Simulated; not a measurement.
# Se8Rb2Cu4Ta2, PBE: a self-consistent calculation at fixed positions

Program: an electronic-structure code (development build), plane waves with its own PAW datasets. The cell is a slab in vacuum. It was generated, and needn't be a real material.

## Input

Lengths are in Å, energies in eV and positions fractional. Keys for the starting density, mixing and convergence are left out.

```yaml
crystal:
  lattice:
    - [10.323, 0.0, 0.0]
    - [-1.736576, 9.863917, 0.0]
    - [0.0, 0.0, 14.137563]
  atoms:
    - { symbol: Se, position: [0.674862, 0.501208, 0.244545] }
    - { symbol: Se, position: [0.497897, 0.966218, 0.296151] }
    - { symbol: Rb, position: [0.377439, 0.621956, 0.131683] }
    - { symbol: Rb, position: [0.68366, 0.146383, 0.079759] }
    - { symbol: Cu, position: [0.04104, 0.978372, 0.032592] }
    - { symbol: Cu, position: [0.058726, 0.300112, 0.193869] }
    - { symbol: Cu, position: [0.824707, 0.599243, 0.148794] }
    - { symbol: Cu, position: [0.295814, 0.996931, 0.230844] }
    - { symbol: Ta, position: [0.888708, 0.454193, 0.298738] }
    - { symbol: Ta, position: [0.233606, 0.18151, 0.072449] }
    - { symbol: Se, position: [0.8394, 0.879271, 0.137866] }
    - { symbol: Se, position: [0.894646, 0.188104, 0.298414] }
    - { symbol: Se, position: [0.224124, 0.915907, 0.072429] }
    - { symbol: Se, position: [0.310452, 0.277858, 0.229032] }
    - { symbol: Se, position: [0.042709, 0.541019, 0.185914] }
    - { symbol: Se, position: [0.024137, 0.241681, 0.024688] }
kpoints:
  mp_grid: { grid: [2, 2, 1], shift: [0.5, 0.0, 0.0] }
magnetization:
  spin_polarized: false
scf:
  occupations: { method: fermi_dirac }
  lower_state_search: "off"
hamiltonian:
  pseudopotentials: { kind: paw }
  xc: pbe
basis:
  ecutwfc: 420
```

## Result

- Free energy: -96652.4812 eV per cell, -6040.7801 eV per atom (its zero depends on the PAW datasets)
- Energy extrapolated to zero smearing: -96652.2165 eV per cell
- Valence electrons: 248
- k-points at the start of the run: 2
- Spin: not polarised

Electrons near each atom are the smooth valence density's integral over a sphere (radii in Å: Se 1.40, Rb 1.40, Cu 1.40, Ta 1.40). The spheres may overlap, only waves up to 11 Å⁻¹ are summed, and the values aren't ionic charges.

| Atom | Electrons |
|---|---|
| Se 1 | 15.18 |
| Se 2 | 14.78 |
| Rb 3 | 7.43 |
| Rb 4 | 7.44 |
| Cu 5 | 18.57 |
| Cu 6 | 18.58 |
| Cu 7 | 18.57 |
| Cu 8 | 18.32 |
| Ta 9 | 11.13 |
| Ta 10 | 11.07 |
| Se 11 | 14.78 |
| Se 12 | 14.90 |
| Se 13 | 15.16 |
| Se 14 | 14.94 |
| Se 15 | 15.25 |
| Se 16 | 15.07 |

Long-wave Fourier components of the smooth valence density, as its integral over the cell times exp(-iG·r), in electrons:

| h k l | d, Å | Re | Im |
|---|---|---|---|
| 0 0 1 | 14.138 | 98.0 | -180 |
| 1 0 0 | 10.167 | 64.3 | -14.8 |
| 0 1 0 | 9.864 | 22.3 | -38.1 |
| 1 0 1 | 8.254 | 44.9 | -53.8 |
| 1 0 -1 | 8.254 | 49.6 | 9.42 |
| 0 1 1 | 8.089 | -1.95 | -3.08 |
| 0 1 -1 | 8.089 | 50.1 | -8.55 |
| 1 -1 0 | 7.786 | 8.43 | -17.1 |
| 0 0 2 | 7.069 | -62.2 | -86.3 |
| 1 -1 1 | 6.820 | 17.2 | -1.89 |
| 1 -1 -1 | 6.820 | 48.9 | -18.4 |
| 1 1 0 | 6.536 | -34.0 | -69.4 |
| 1 1 1 | 5.933 | -45.6 | 24.9 |
| 1 1 -1 | 5.933 | 52.5 | -62.6 |

This state isn't known to be the ground state.
